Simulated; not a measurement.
# F6CdPd, LDA +U with spin-orbit coupling: a self-consistent calculation at fixed positions

Program: an electronic-structure code (development build), plane waves with its own PAW datasets. The cell matches entry 1537401 of the Crystallography Open Database, at 0.990 times its volume per atom.

## Input

Lengths are in Å, energies in eV and positions fractional. Keys for the starting density, mixing and convergence are left out.

```yaml
crystal:
  lattice:
    - [5.062327, 0.0, 0.0]
    - [-2.531163, 4.384105, 0.0]
    - [-2.531163, 1.461368, 4.779983]
  atoms:
    - { symbol: F, position: [0.25, 0.083, 0.751] }
    - { symbol: F, position: [0.917, 0.416, 0.751] }
    - { symbol: F, position: [0.584, 0.75, 0.751] }
    - { symbol: F, position: [0.75, 0.917, 0.249] }
    - { symbol: F, position: [0.083, 0.584, 0.249] }
    - { symbol: F, position: [0.416, 0.25, 0.249] }
    - { symbol: Cd, position: [0.5, 0.5, 0.5] }
    - { symbol: Pd, position: [0.0, 0.0, 0.0], spin: 1, spin_axis: [-0.45177, 0.26083, 0.85315] }
kpoints:
  mp_grid: { grid: [4, 4, 4], shift: [0.0, 0.0, 0.5] }
magnetization:
  noncollinear: true
  spin_orbit: true
scf:
  occupations: { method: fermi_dirac }
hamiltonian:
  pseudopotentials: { kind: paw_fr }
  xc: lda
  hubbard:
    projectors: all-electron-ortho-atomic
    sites: [{ species: Pd, l: d, u_eff: 3.38 }]
basis:
  ecutwfc: 420
```

## Result

- Free energy: -19722.4614 eV per cell, -2465.3077 eV per atom (its zero depends on the PAW datasets)
- Energy extrapolated to zero smearing: -19722.4587 eV per cell
- Valence electrons: 80
- k-points at the start of the run: 32
- Spin: spinor wavefunctions, with every site's spin moment under 0.01 μB

Electrons near each atom are the smooth valence density's integral over a sphere (radii in Å: F 0.96, Cd 1.40, Pd 1.40). The spheres may overlap, only waves up to 11 Å⁻¹ are summed, and the values aren't ionic charges.

| Atom | Electrons |
|---|---|
| F 1 | 6.62 |
| F 2 | 6.62 |
| F 3 | 6.62 |
| F 4 | 6.62 |
| F 5 | 6.62 |
| F 6 | 6.62 |
| Cd 7 | 19.11 |
| Pd 8 | 17.14 |

Eigenvalues of the Hubbard occupation matrices (spin and orbital together):

- Pd 8 4d: 0.53 0.53 0.53 0.53 0.99 0.99 0.99 0.99 0.99 0.99

Long-wave Fourier components of the smooth valence density, as its integral over the cell times exp(-iG·r), in electrons:

| h k l | d, Å | Re | Im |
|---|---|---|---|
| 0 0 1 | 4.780 | -1.78 | 0.00 |
| 0 1 0 | 4.192 | -2.03 | 0.00 |
| 1 0 0 | 4.192 | -2.03 | 0.00 |
| 1 -1 -1 | 4.192 | -2.03 | 0.00 |
| 0 1 1 | 3.740 | 28.1 | 0.00 |
| 1 0 -1 | 3.740 | 28.1 | 0.00 |
| 1 -1 0 | 3.740 | 28.1 | 0.00 |
| 0 1 -1 | 2.775 | 23.3 | 0.00 |
| 1 0 1 | 2.775 | 23.3 | 0.00 |
| 1 -1 -2 | 2.775 | 23.3 | 0.00 |
| 1 1 0 | 2.531 | 7.10 | 0.00 |
| 1 -2 -1 | 2.531 | 7.10 | 0.00 |
| 2 -1 -1 | 2.531 | 7.10 | 0.00 |
| 0 1 2 | 2.400 | -2.10 | 0.00 |

This state isn't known to be the ground state.
